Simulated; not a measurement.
# Pb2Pt4O8, a composed functional: a self-consistent calculation at fixed positions

Program: an electronic-structure code (development build), plane waves with its own PAW datasets. The cell is strained, with displaced atoms. It was generated, and needn't be a real material.

## Input

Lengths are in Å, energies in eV and positions fractional. Keys for the starting density, mixing and convergence are left out.

```yaml
crystal:
  lattice:
    - [6.151178, -0.116367, -0.038053]
    - [-2.966626, 5.969496, 0.19825]
    - [-1.799652, -1.399152, 5.081162]
  atoms:
    - { symbol: Pb, position: [0.737187, 0.865108, 0.115911] }
    - { symbol: Pb, position: [0.225439, 0.115784, 0.853884] }
    - { symbol: Pt, position: [0.003452, 0.484226, 0.522236] }
    - { symbol: Pt, position: [0.491331, 0.980955, 0.50084] }
    - { symbol: Pt, position: [0.010478, 0.516855, 0.991211] }
    - { symbol: Pt, position: [0.517513, 0.531195, 0.520951] }
    - { symbol: O, position: [0.588655, 0.284211, 0.325122] }
    - { symbol: O, position: [0.375358, 0.713019, 0.689183] }
    - { symbol: O, position: [0.31604, 0.445054, 0.119954] }
    - { symbol: O, position: [0.656318, 0.501268, 0.875366] }
    - { symbol: O, position: [0.185607, 0.862224, 0.192998] }
    - { symbol: O, position: [0.855735, 0.17692, 0.845446] }
    - { symbol: O, position: [0.139821, 0.278615, 0.484984] }
    - { symbol: O, position: [0.865815, 0.701162, 0.532851] }
kpoints:
  mp_grid: { grid: [4, 3, 4], shift: [0.0, 0.0, 0.5] }
magnetization:
  spin_polarized: false
scf:
  occupations: { method: fermi_dirac }
  lower_state_search: "off"
hamiltonian:
  pseudopotentials: { kind: paw }
  xc: { exchange: { rpbe: 0.53, slater: 0.47 }, correlation: pbe }
basis:
  ecutwfc: 420
```

## Result

- Free energy: -77337.8253 eV per cell, -5524.1304 eV per atom (its zero depends on the PAW datasets)
- Energy extrapolated to zero smearing: -77337.7413 eV per cell
- Valence electrons: 148
- k-points at the start of the run: 24
- Spin: not polarised

Electrons near each atom are the smooth valence density's integral over a sphere (radii in Å: Pb 1.40, Pt 1.40, O 0.95). The spheres may overlap, only waves up to 11 Å⁻¹ are summed, and the values aren't ionic charges.

| Atom | Electrons |
|---|---|
| Pb 1 | 11.81 |
| Pb 2 | 11.88 |
| Pt 3 | 17.49 |
| Pt 4 | 17.18 |
| Pt 5 | 17.19 |
| Pt 6 | 17.50 |
| O 7 | 5.51 |
| O 8 | 5.68 |
| O 9 | 5.60 |
| O 10 | 5.65 |
| O 11 | 5.65 |
| O 12 | 5.58 |
| O 13 | 5.64 |
| O 14 | 5.70 |

Long-wave Fourier components of the smooth valence density, as the integral over the cell of the density times exp(-iG·r), in electrons:

| h k l | d, Å | Re | Im |
|---|---|---|---|
| 0 1 0 | 5.738 | -24.1 | 3.05 |
| 1 -1 0 | 5.356 | -10.2 | 2.86 |
| 0 0 1 | 5.111 | -17.0 | 6.56 |
| 1 0 0 | 5.016 | -0.10 | -2.65 |
| 1 0 -1 | 4.598 | 18.9 | -3.13 |
| 0 1 -1 | 4.381 | 1.79 | 2.94 |
| 1 -1 -1 | 4.119 | 8.33 | -0.72 |
| 0 1 1 | 3.426 | 10.6 | -5.92 |
| 1 -1 1 | 3.384 | 6.03 | -1.24 |
| 1 -2 0 | 3.320 | 1.03 | 0.80 |
| 1 1 -1 | 3.221 | -14.2 | 5.68 |
| 1 1 0 | 3.080 | -22.2 | -7.08 |
| 1 0 1 | 3.032 | 20.7 | 3.28 |
| 2 -1 -1 | 2.985 | -25.3 | -0.42 |

This state isn't known to be the ground state.
